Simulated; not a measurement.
# Tl2GeSe4, PBE: a self-consistent calculation at fixed positions

Program: an electronic-structure code (development build), plane waves with its own PAW datasets. The cell is a known structure type with other elements put in, at an estimated volume. It was generated, and needn't be a real material.

## Input

Lengths are in Å, energies in eV and positions fractional. Keys for the starting density, mixing and convergence are left out.

```yaml
crystal:
  lattice:
    - [0.0, 5.768687, 0.0]
    - [5.768687, 0.0, 0.0]
    - [2.884343, 2.884343, -5.718249]
  atoms:
    - { symbol: Tl, position: [0.25, 0.75, 0.5] }
    - { symbol: Ge, position: [0.75, 0.25, 0.5] }
    - { symbol: Se, position: [0.8816, 0.3103, 0.7628] }
    - { symbol: Se, position: [0.6897, 0.6444, 0.2372] }
    - { symbol: Se, position: [0.3556, 0.9269, 0.7628] }
    - { symbol: Se, position: [0.0731, 0.1184, 0.2372] }
    - { symbol: Tl, position: [0.5, 0.5, 0.0] }
kpoints:
  mp_grid: { grid: [4, 4, 3], shift: [0.5, 0.5, 0.5] }
magnetization:
  spin_polarized: false
scf:
  occupations: { method: fermi_dirac, width: 0.021 }
  lower_state_search: "off"
hamiltonian:
  pseudopotentials: { kind: paw }
  xc: pbe
basis:
  ecutwfc: 420
```

## Result

- Free energy: -49059.8860 eV per cell, -7008.5551 eV per atom (its zero depends on the PAW datasets)
- Energy extrapolated to zero smearing: -49059.8789 eV per cell
- Valence electrons: 104
- k-points at the start of the run: 24
- Spin: not polarised

Electrons near each atom are the smooth valence density's integral over a sphere (radii in Å: Tl 1.40, Ge 1.40, Se 1.40). The spheres may overlap, only waves up to 11 Å⁻¹ are summed, and the values aren't ionic charges.

| Atom | Electrons |
|---|---|
| Tl 1 | 11.38 |
| Ge 2 | 13.05 |
| Se 3 | 15.01 |
| Se 4 | 15.01 |
| Se 5 | 15.01 |
| Se 6 | 15.01 |
| Tl 7 | 11.38 |

Long-wave Fourier components of the smooth valence density, as its integral over the cell times exp(-iG·r), in electrons:

| h k l | d, Å | Re | Im |
|---|---|---|---|
| 0 0 1 | 5.718 | -7.71 | 0.00 |
| 0 1 0 | 5.151 | -1.21 | -6.96 |
| 0 1 1 | 5.151 | -1.21 | 6.96 |
| 1 0 0 | 5.151 | -1.21 | 6.96 |
| 1 0 1 | 5.151 | -1.21 | -6.96 |
| 1 1 1 | 4.079 | -9.46 | 0.00 |
| 1 -1 0 | 4.079 | -9.46 | 0.00 |
| 1 1 0 | 3.321 | 25.5 | -43.0 |
| 1 1 2 | 3.321 | 25.5 | 43.0 |
| 1 -1 1 | 3.321 | 25.5 | -43.0 |
| 1 -1 -1 | 3.321 | 25.5 | 43.0 |
| 0 1 2 | 3.180 | -13.4 | 2.44 |
| 0 1 -1 | 3.180 | -13.4 | -2.45 |
| 1 0 2 | 3.180 | -13.4 | -2.44 |

This state isn't known to be the ground state.
